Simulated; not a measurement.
# Pt4Nd4Ge8, PBE: a self-consistent calculation at fixed positions

Program: an electronic-structure code (development build), plane waves with its own PAW datasets. The cell is a known structure type with other elements put in, then strained and with its atoms displaced. It was generated, and needn't be a real material.

## Input

Lengths are in Å, energies in eV and positions fractional. Keys for the starting density, mixing and convergence are left out.

```yaml
crystal:
  lattice:
    - [0.055271, -0.128898, 8.737737]
    - [4.311282, -0.020308, 0.027265]
    - [2.089509, 8.219769, -4.475771]
  atoms:
    - { symbol: Pt, position: [0.417679, 0.323558, 0.331792] }
    - { symbol: Pt, position: [0.107895, 0.646704, 0.708357] }
    - { symbol: Pt, position: [0.577101, 0.707871, 0.683746] }
    - { symbol: Pt, position: [0.897225, 0.352684, 0.310399] }
    - { symbol: Nd, position: [0.680214, 0.830884, 0.399775] }
    - { symbol: Nd, position: [0.33227, 0.201357, 0.638371] }
    - { symbol: Ge, position: [0.58295, 0.422979, 0.20485] }
    - { symbol: Ge, position: [0.422856, 0.573857, 0.84429] }
    - { symbol: Ge, position: [0.089241, 0.43872, 0.154983] }
    - { symbol: Ge, position: [0.941517, 0.56668, 0.856675] }
    - { symbol: Nd, position: [0.273135, 0.995665, 0.005985] }
    - { symbol: Nd, position: [0.728196, 0.021071, 0.967789] }
    - { symbol: Ge, position: [0.64072, 0.242662, 0.578457] }
    - { symbol: Ge, position: [0.037919, 0.797895, 0.427493] }
    - { symbol: Ge, position: [0.373921, 0.769832, 0.422754] }
    - { symbol: Ge, position: [0.946151, 0.198009, 0.588087] }
kpoints:
  mp_grid: { grid: [3, 4, 3], shift: [0.5, 0.5, 0.5] }
magnetization:
  spin_polarized: false
scf:
  occupations: { method: fermi_dirac }
  lower_state_search: "off"
hamiltonian:
  pseudopotentials: { kind: paw }
  xc: pbe
basis:
  ecutwfc: 420
```

## Result

- Free energy: -113777.9696 eV per cell, -7111.1231 eV per atom (its zero depends on the PAW datasets)
- Energy extrapolated to zero smearing: -113776.8564 eV per cell
- Valence electrons: 240
- k-points at the start of the run: 18
- Spin: not polarised

Electrons near each atom are the smooth valence density's integral over a sphere (radii in Å: Pt 1.40, Nd 1.40, Ge 1.40). The spheres may overlap, only waves up to 11 Å⁻¹ are summed, and the values aren't ionic charges.

| Atom | Electrons |
|---|---|
| Pt 1 | 17.66 |
| Pt 2 | 17.36 |
| Pt 3 | 17.47 |
| Pt 4 | 17.25 |
| Nd 5 | 11.93 |
| Nd 6 | 11.82 |
| Ge 7 | 13.51 |
| Ge 8 | 13.41 |
| Ge 9 | 12.95 |
| Ge 10 | 13.00 |
| Nd 11 | 11.47 |
| Nd 12 | 11.49 |
| Ge 13 | 13.71 |
| Ge 14 | 13.29 |
| Ge 15 | 13.66 |
| Ge 16 | 13.29 |

Long-wave Fourier components of the smooth valence density, as the integral over the cell of the density times exp(-iG·r), in electrons:

| h k l | d, Å | Re | Im |
|---|---|---|---|
| 0 0 1 | 8.163 | -38.7 | 4.47 |
| 1 0 -1 | 7.797 | 1.10 | -7.01 |
| 1 0 0 | 7.609 | -9.70 | -0.22 |
| 1 0 -2 | 4.681 | 6.01 | 5.70 |
| 1 0 1 | 4.559 | 10.0 | -5.15 |
| 2 0 -1 | 4.367 | -29.4 | -2.28 |
| 0 1 0 | 4.178 | -32.9 | -0.55 |
| 0 1 1 | 4.159 | -33.6 | 5.83 |
| 0 0 2 | 4.081 | -15.4 | 10.4 |
| 2 0 -2 | 3.899 | 23.6 | 1.47 |
| 1 1 0 | 3.885 | 6.29 | 4.58 |
| 1 -1 -1 | 3.847 | 8.29 | 2.53 |
| 2 0 0 | 3.804 | 35.0 | 0.22 |
| 1 1 -1 | 3.537 | -12.0 | 2.08 |

This state isn't known to be the ground state. Spin polarisation was switched off, and a magnetic state may lie much lower.
